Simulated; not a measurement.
# Ti4Be2O10, PBE +U: a self-consistent calculation at fixed positions

Program: an electronic-structure code (development build), plane waves with its own PAW datasets. The cell is a known structure type with other elements put in, then strained and with its atoms displaced. It was generated, and needn't be a real material.

## Input

Lengths are in Å, energies in eV and positions fractional. Keys for the starting density, mixing and convergence are left out.

```yaml
crystal:
  lattice:
    - [0.025358, 5.057997, 0.01805]
    - [5.040575, -2.503651, -0.016094]
    - [2.625117, -0.010456, -6.589263]
  atoms:
    - { symbol: Ti, position: [0.614768, 0.256, 0.78576] }
    - { symbol: Ti, position: [0.373504, 0.749529, 0.716006] }
    - { symbol: Ti, position: [0.363984, 0.739674, 0.218578] }
    - { symbol: Ti, position: [0.622161, 0.251222, 0.285148] }
    - { symbol: Be, position: [0.000992, 0.002704, 0.999643] }
    - { symbol: Be, position: [0.002722, 0.004262, 0.499706] }
    - { symbol: O, position: [0.025486, 0.379618, 0.346817] }
    - { symbol: O, position: [0.652345, 0.620204, 0.159512] }
    - { symbol: O, position: [0.963338, 0.623343, 0.660142] }
    - { symbol: O, position: [0.350134, 0.381216, 0.839604] }
    - { symbol: O, position: [0.262033, 0.83008, 0.948313] }
    - { symbol: O, position: [0.419683, 0.159966, 0.557025] }
    - { symbol: O, position: [0.742458, 0.1638, 0.056544] }
    - { symbol: O, position: [0.56765, 0.836679, 0.439188] }
    - { symbol: O, position: [0.807361, 0.003669, 0.75233] }
    - { symbol: O, position: [0.193594, 0.006151, 0.246137] }
kpoints:
  mp_grid: { grid: [4, 4, 3], shift: [0.0, 0.0, 0.5] }
magnetization:
  spin_polarized: true
scf:
  occupations: { method: fermi_dirac }
hamiltonian:
  pseudopotentials: { kind: paw }
  xc: pbe
  hubbard:
    projectors: all-electron-ortho-atomic
    sites: [{ species: Ti, l: d, u_eff: 5.41 }]
basis:
  ecutwfc: 420
```

## Result

- Free energy: -15858.9632 eV per cell, -991.1852 eV per atom (its zero depends on the PAW datasets)
- Energy extrapolated to zero smearing: -15858.9632 eV per cell
- Valence electrons: 112
- k-points at the start of the run: 26
- Spin: collinear, with every site's spin moment under 0.01 μB

Electrons near each atom are the smooth valence density's integral over a sphere (radii in Å: Ti 1.40, Be 1.31, O 0.95). The spheres may overlap, only waves up to 11 Å⁻¹ are summed, and the values aren't ionic charges.

| Atom | Electrons |
|---|---|
| Ti 1 | 11.64 |
| Ti 2 | 11.54 |
| Ti 3 | 11.65 |
| Ti 4 | 11.62 |
| Be 5 | 1.89 |
| Be 6 | 1.87 |
| O 7 | 5.75 |
| O 8 | 5.74 |
| O 9 | 5.73 |
| O 10 | 5.78 |
| O 11 | 5.78 |
| O 12 | 5.79 |
| O 13 | 5.76 |
| O 14 | 5.78 |
| O 15 | 5.67 |
| O 16 | 5.69 |

Long-wave Fourier components of the smooth valence density, as its integral over the cell times exp(-iG·r), in electrons:

| h k l | d, Å | Re | Im |
|---|---|---|---|
| 0 0 1 | 6.585 | 0.03 | -0.19 |
| 0 1 1 | 4.743 | -0.01 | 0.13 |
| 0 1 0 | 4.692 | 7.23 | -0.11 |
| 1 0 0 | 4.475 | -25.6 | -0.96 |
| 1 -1 0 | 4.430 | -25.0 | -0.73 |
| 1 0 1 | 4.035 | -0.01 | -0.25 |
| 1 -1 -1 | 4.030 | -0.19 | -0.62 |
| 1 0 -1 | 3.438 | -1.40 | 0.54 |
| 1 -1 1 | 3.401 | 2.36 | 0.68 |
| 0 1 2 | 3.341 | 19.2 | -0.47 |
| 0 0 2 | 3.293 | -29.3 | 0.46 |
| 0 1 -1 | 3.287 | -0.19 | 0.04 |
| 1 -1 -2 | 2.908 | 9.86 | 1.25 |
| 1 0 2 | 2.899 | 10.4 | -0.60 |

This state isn't known to be the ground state.
